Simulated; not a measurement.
# O8Dy2Cr2, a composed functional: a self-consistent calculation at fixed positions

Program: an electronic-structure code (development build), plane waves with its own PAW datasets. The cell matches entry 1526801 of the Crystallography Open Database, at 1.014 times its volume per atom.

## Input

Lengths are in Å, energies in eV and positions fractional. Keys for the starting density, mixing and convergence are left out.

```yaml
crystal:
  lattice:
    - [-3.603219, 3.573582, 3.14861]
    - [3.603219, -3.573582, 3.14861]
    - [3.603219, 3.573582, -3.14861]
  atoms:
    - { symbol: O, position: [0.785, 0.34, 0.055] }
    - { symbol: O, position: [0.785, 0.73, 0.445] }
    - { symbol: O, position: [0.215, 0.27, 0.555] }
    - { symbol: O, position: [0.215, 0.66, 0.945] }
    - { symbol: Dy, position: [0.125, 0.875, 0.25] }
    - { symbol: Dy, position: [0.875, 0.125, 0.75] }
    - { symbol: O, position: [0.634, 0.188, 0.446] }
    - { symbol: O, position: [0.242, 0.188, 0.054] }
    - { symbol: O, position: [0.366, 0.812, 0.554] }
    - { symbol: O, position: [0.758, 0.812, 0.946] }
    - { symbol: Cr, position: [0.625, 0.375, 0.25] }
    - { symbol: Cr, position: [0.375, 0.625, 0.75] }
kpoints:
  mp_grid: { grid: [4, 4, 4], shift: [0.0, 0.0, 0.0] }
magnetization:
  spin_polarized: false
scf:
  occupations: { method: tetrahedron }
  lower_state_search: "off"
hamiltonian:
  pseudopotentials: { kind: paw }
  xc:
    exchange: { pbe: { weight: 1.0, kappa: 0.771, mu: 0.1943 } }
    correlation: pbe
basis:
  ecutwfc: 420
```

## Result

- Free energy: -32408.6808 eV per cell, -2700.7234 eV per atom (its zero depends on the PAW datasets)
- Valence electrons: 116
- k-points at the start of the run: 18
- Spin: not polarised

Electrons near each atom are the smooth valence density's integral over a sphere (radii in Å: O 0.95, Dy 1.40, Cr 1.40). The spheres may overlap, only waves up to 11 Å⁻¹ are summed, and the values aren't ionic charges.

| Atom | Electrons |
|---|---|
| O 1 | 5.65 |
| O 2 | 5.65 |
| O 3 | 5.65 |
| O 4 | 5.65 |
| Dy 5 | 18.01 |
| Dy 6 | 18.01 |
| O 7 | 5.63 |
| O 8 | 5.63 |
| O 9 | 5.63 |
| O 10 | 5.63 |
| Cr 11 | 15.12 |
| Cr 12 | 15.12 |

Long-wave Fourier components of the smooth valence density, as the integral over the cell of the density times exp(-iG·r), in electrons:

| h k l | d, Å | Re | Im |
|---|---|---|---|
| 0 1 0 | 4.742 | 7.61 | 0.00 |
| 1 0 -1 | 4.742 | 7.61 | 0.00 |
| 0 1 -1 | 4.725 | -4.54 | 0.00 |
| 1 0 0 | 4.725 | 4.54 | 0.00 |
| 1 -1 -1 | 3.603 | 53.1 | 0.00 |
| 1 -1 1 | 3.574 | -52.6 | 0.00 |
| 1 1 -1 | 3.149 | 3.50 | 0.00 |
| 2 -1 -1 | 2.865 | -3.51 | 0.00 |
| 0 1 1 | 2.865 | -3.51 | 0.00 |
| 1 0 -2 | 2.865 | 3.51 | 0.00 |
| 1 -2 0 | 2.865 | 3.51 | 0.00 |
| 1 -2 1 | 2.854 | 6.14 | 0.00 |
| 2 -1 0 | 2.854 | 6.14 | 0.00 |
| 0 1 -2 | 2.854 | 6.14 | 0.00 |

This state isn't known to be the ground state. Spin polarisation was switched off, and a magnetic state may lie much lower.
